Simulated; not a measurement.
# P8Li23, a composed functional: a self-consistent calculation at fixed positions

Program: an electronic-structure code (development build), plane waves with its own PAW datasets. The cell is a crystal's, with a point defect. It was generated, and needn't be a real material.

## Input

Lengths are in Å, energies in eV and positions fractional. Keys for the starting density, mixing and convergence are left out.

```yaml
crystal:
  lattice:
    - [6.512302, 3.946638, 0.189469]
    - [-3.995947, 7.2947, -0.0283]
    - [2.438125, 3.87243, 7.555993]
  atoms:
    - { symbol: P, position: [0.040346, 0.181388, 0.247642] }
    - { symbol: P, position: [0.042616, 0.687139, 0.262462] }
    - { symbol: P, position: [0.523575, 0.933379, 0.254971] }
    - { symbol: P, position: [0.535933, 0.445142, 0.243065] }
    - { symbol: P, position: [0.461694, 0.563857, 0.752317] }
    - { symbol: P, position: [0.449166, 0.052756, 0.747983] }
    - { symbol: P, position: [0.952686, 0.312493, 0.747715] }
    - { symbol: P, position: [0.953681, 0.809861, 0.756557] }
    - { symbol: Li, position: [0.388117, 0.691407, 0.229723] }
    - { symbol: Li, position: [0.381097, 0.188195, 0.250951] }
    - { symbol: Li, position: [0.87682, 0.948681, 0.245427] }
    - { symbol: Li, position: [0.878355, 0.427066, 0.249312] }
    - { symbol: Li, position: [0.131531, 0.576631, 0.727091] }
    - { symbol: Li, position: [0.115093, 0.043635, 0.76668] }
    - { symbol: Li, position: [0.61956, 0.824493, 0.753937] }
    - { symbol: Li, position: [0.623083, 0.306995, 0.750919] }
    - { symbol: Li, position: [0.368784, 0.857527, 0.586058] }
    - { symbol: Li, position: [0.367997, 0.353048, 0.585365] }
    - { symbol: Li, position: [0.860194, 0.089422, 0.586317] }
    - { symbol: Li, position: [0.863918, 0.617076, 0.58768] }
    - { symbol: Li, position: [0.27821, 0.490839, 0.09175] }
    - { symbol: Li, position: [0.266417, 0.992985, 0.093485] }
    - { symbol: Li, position: [0.780832, 0.249125, 0.088792] }
    - { symbol: Li, position: [0.791484, 0.732268, 0.102387] }
    - { symbol: Li, position: [0.210931, 0.27361, 0.908457] }
    - { symbol: Li, position: [0.205335, 0.772659, 0.926899] }
    - { symbol: Li, position: [0.718029, 0.0287, 0.899002] }
    - { symbol: Li, position: [0.718672, 0.501732, 0.913638] }
    - { symbol: Li, position: [0.125837, 0.394208, 0.416102] }
    - { symbol: Li, position: [0.146442, 0.89636, 0.400756] }
    - { symbol: Li, position: [0.626523, 0.157837, 0.412546] }
kpoints:
  mp_grid: { grid: [3, 3, 3], shift: [0.0, 0.0, 0.5] }
magnetization:
  spin_polarized: false
scf:
  occupations: { method: fermi_dirac, width: 0.0811 }
  lower_state_search: "off"
hamiltonian:
  pseudopotentials: { kind: paw }
  xc: { exchange: r2scan, correlation: pbesol }
basis:
  ecutwfc: 500
```

## Result

- Free energy: -10845.3801 eV per cell, -349.8510 eV per atom (its zero depends on the PAW datasets)
- Energy extrapolated to zero smearing: -10845.3117 eV per cell
- Valence electrons: 109
- k-points at the start of the run: 14
- Spin: not polarised

Electrons near each atom are the smooth valence density's integral over a sphere (radii in Å: P 1.39, Li 1.40). The spheres may overlap, only waves up to 11 Å⁻¹ are summed, and the values aren't ionic charges.

| Atom | Electrons |
|---|---|
| P 1 | 4.60 |
| P 2 | 4.54 |
| P 3 | 4.51 |
| P 4 | 4.56 |
| P 5 | 4.46 |
| P 6 | 4.59 |
| P 7 | 4.56 |
| P 8 | 4.57 |
| Li 9 | 3.01 |
| Li 10 | 2.94 |
| Li 11 | 2.87 |
| Li 12 | 2.84 |
| Li 13 | 2.88 |
| Li 14 | 2.93 |
| Li 15 | 2.98 |
| Li 16 | 2.88 |
| Li 17 | 2.76 |
| Li 18 | 2.69 |
| Li 19 | 2.75 |
| Li 20 | 2.78 |
| Li 21 | 2.80 |
| Li 22 | 2.85 |
| Li 23 | 2.79 |
| Li 24 | 2.68 |
| Li 25 | 2.74 |
| Li 26 | 2.78 |
| Li 27 | 2.76 |
| Li 28 | 2.84 |
| Li 29 | 2.76 |
| Li 30 | 2.82 |
| Li 31 | 2.75 |

Long-wave Fourier components of the smooth valence density, as its integral over the cell times exp(-iG·r), in electrons:

| h k l | d, Å | Re | Im |
|---|---|---|---|
| 0 1 0 | 8.022 | 2.18 | -1.60 |
| 0 0 1 | 7.461 | 2.30 | 0.81 |
| 1 0 1 | 6.917 | -3.14 | 0.56 |
| 1 0 0 | 6.636 | 1.71 | -2.30 |
| 0 1 1 | 6.351 | -2.55 | 0.97 |
| 1 1 1 | 5.667 | 1.40 | -3.47 |
| 1 -1 0 | 5.358 | -3.01 | -1.15 |
| 1 1 0 | 4.899 | 1.80 | 1.56 |
| 1 -1 1 | 4.895 | 2.16 | 0.76 |
| 0 1 -1 | 4.867 | -0.22 | 1.25 |
| 1 0 2 | 4.263 | 2.01 | 0.74 |
| 1 1 2 | 4.205 | -1.66 | 1.75 |
| 1 0 -1 | 4.068 | 0.91 | 1.92 |
| 0 2 0 | 4.011 | 0.87 | 2.82 |

This state isn't known to be the ground state.
